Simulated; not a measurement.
# Ni3Ba3P3, a composed functional: a self-consistent calculation at fixed positions

Program: an electronic-structure code (development build), plane waves with its own PAW datasets. The cell is a known structure type with other elements put in, then strained and with its atoms displaced. It was generated, and needn't be a real material.

## Input

Lengths are in Å, energies in eV and positions fractional. Keys for the starting density, mixing and convergence are left out.

```yaml
crystal:
  lattice:
    - [3.234784, 5.760161, 0.028411]
    - [-3.389534, 5.849505, 0.111986]
    - [-0.052817, 0.051227, 4.152774]
  atoms:
    - { symbol: Ni, position: [0.239513, 0.746236, 0.012199] }
    - { symbol: Ni, position: [0.765999, 0.987655, 0.02282] }
    - { symbol: Ni, position: [0.993273, 0.24026, 0.978619] }
    - { symbol: Ba, position: [0.58948, 0.416988, 0.50879] }
    - { symbol: Ba, position: [0.415418, 0.986378, 0.497738] }
    - { symbol: Ba, position: [0.987358, 0.583874, 0.481936] }
    - { symbol: P, position: [0.335496, 0.332911, 0.998838] }
    - { symbol: P, position: [0.6459, 0.672619, 0.971354] }
    - { symbol: P, position: [0.986393, 0.003007, 0.489076] }
kpoints:
  mp_grid: { grid: [3, 3, 4], shift: [0.5, 0.5, 0.0] }
magnetization:
  spin_polarized: false
scf:
  occupations: { method: fermi_dirac }
  lower_state_search: "off"
hamiltonian:
  pseudopotentials: { kind: paw }
  xc: { exchange: r2scan, correlation: pbe }
basis:
  ecutwfc: 500
```

## Result

- Free energy: -37703.8715 eV per cell, -4189.3191 eV per atom (its zero depends on the PAW datasets)
- Energy extrapolated to zero smearing: -37703.7575 eV per cell
- Valence electrons: 99
- k-points at the start of the run: 19
- Spin: not polarised

Electrons near each atom are the smooth valence density's integral over a sphere (radii in Å: Ni 1.38, Ba 1.40, P 1.39). The spheres may overlap, only waves up to 11 Å⁻¹ are summed, and the values aren't ionic charges.

| Atom | Electrons |
|---|---|
| Ni 1 | 17.55 |
| Ni 2 | 17.53 |
| Ni 3 | 17.47 |
| Ba 4 | 7.73 |
| Ba 5 | 7.71 |
| Ba 6 | 7.68 |
| P 7 | 4.79 |
| P 8 | 4.93 |
| P 9 | 4.74 |

Long-wave Fourier components of the smooth valence density, as its integral over the cell times exp(-iG·r), in electrons:

| h k l | d, Å | Re | Im |
|---|---|---|---|
| 0 1 0 | 5.817 | 11.9 | 1.96 |
| 1 1 0 | 5.802 | 13.7 | 0.32 |
| 1 0 0 | 5.687 | 13.6 | 1.48 |
| 0 0 1 | 4.151 | 32.4 | -1.36 |
| 0 1 1 | 3.434 | 16.5 | -1.25 |
| 1 1 1 | 3.415 | 19.4 | 1.36 |
| 1 2 0 | 3.379 | -14.2 | 18.4 |
| 1 0 -1 | 3.368 | 14.3 | -0.96 |
| 1 1 -1 | 3.338 | 10.0 | 2.49 |
| 1 0 1 | 3.337 | 15.2 | 0.27 |
| 0 1 -1 | 3.326 | 10.0 | 3.02 |
| 1 -1 0 | 3.311 | -9.87 | 20.6 |
| 2 1 0 | 3.302 | -8.69 | -18.2 |
| 0 2 0 | 2.909 | -7.36 | 0.32 |

This state isn't known to be the ground state.
